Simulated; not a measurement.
# B2N3Ce3Ni2, PBE: a self-consistent calculation at fixed positions

Program: an electronic-structure code (development build), plane waves with its own PAW datasets. The cell matches entry 1510978 of the Crystallography Open Database, at 0.972 times its volume per atom.

## Input

Lengths are in Å, energies in eV and positions fractional. Keys for the starting density, mixing and convergence are left out.

```yaml
crystal:
  lattice:
    - [-1.77417594, 1.77417594, 10.04707558]
    - [1.77417594, -1.77417594, 10.04707558]
    - [1.77417594, 1.77417594, -10.04707558]
  atoms:
    - { symbol: B, position: [0.19767, 0.19767, 0.0] }
    - { symbol: B, position: [0.80233, 0.80233, 0.0] }
    - { symbol: "N", position: [0.11431, 0.11431, 0.0] }
    - { symbol: "N", position: [0.88569, 0.88569, 0.0] }
    - { symbol: Ce, position: [0.37306, 0.37306, 0.0] }
    - { symbol: Ce, position: [0.62694, 0.62694, 0.0] }
    - { symbol: "N", position: [0.5, 0.5, 0.0] }
    - { symbol: Ce, position: [0.0, 0.0, 0.0] }
    - { symbol: Ni, position: [0.25, 0.75, 0.5] }
    - { symbol: Ni, position: [0.75, 0.25, 0.5] }
kpoints:
  mp_grid: { grid: [5, 5, 7], shift: [0.5, 0.5, 0.5] }
magnetization:
  spin_polarized: false
scf:
  occupations: { method: gaussian, width: 0.2306 }
hamiltonian:
  pseudopotentials: { kind: paw }
  xc: pbe
basis:
  ecutwfc: 420
```

## Result

- Free energy: -32880.6199 eV per cell, -3288.0620 eV per atom (its zero depends on the PAW datasets)
- Energy extrapolated to zero smearing: -32880.4751 eV per cell
- Valence electrons: 93
- k-points at the start of the run: 54
- Spin: not polarised

Electrons near each atom are the smooth valence density's integral over a sphere (radii in Å: B 1.15, N 1.02, Ce 1.40, Ni 1.38). The spheres may overlap, only waves up to 11 Å⁻¹ are summed, and the values aren't ionic charges.

| Atom | Electrons |
|---|---|
| B 1 | 3.16 |
| B 2 | 3.16 |
| N 3 | 4.94 |
| N 4 | 4.94 |
| Ce 5 | 9.49 |
| Ce 6 | 9.49 |
| N 7 | 4.80 |
| Ce 8 | 9.56 |
| Ni 9 | 18.37 |
| Ni 10 | 18.37 |

Long-wave Fourier components of the smooth valence density, as its integral over the cell times exp(-iG·r), in electrons:

| h k l | d, Å | Re | Im |
|---|---|---|---|
| 1 1 -1 | 10.047 | -22.9 | 0.00 |
| 2 2 -2 | 5.024 | 21.2 | 0.00 |
| 1 0 -1 | 3.494 | 0.68 | 0.00 |
| 0 1 0 | 3.494 | 0.68 | 0.00 |
| 0 1 -1 | 3.494 | 0.68 | 0.00 |
| 1 0 0 | 3.494 | 0.68 | 0.00 |
| 3 3 -3 | 3.349 | -20.3 | 0.00 |
| 1 2 -2 | 3.135 | 2.27 | 0.00 |
| 1 2 -1 | 3.135 | 2.27 | 0.00 |
| 2 1 -2 | 3.135 | 2.27 | 0.00 |
| 2 1 -1 | 3.135 | 2.27 | 0.00 |
| 3 2 -3 | 2.660 | 1.88 | 0.00 |
| 2 3 -3 | 2.660 | 1.88 | 0.00 |
| 2 3 -2 | 2.660 | 1.88 | 0.00 |

This state isn't known to be the ground state.
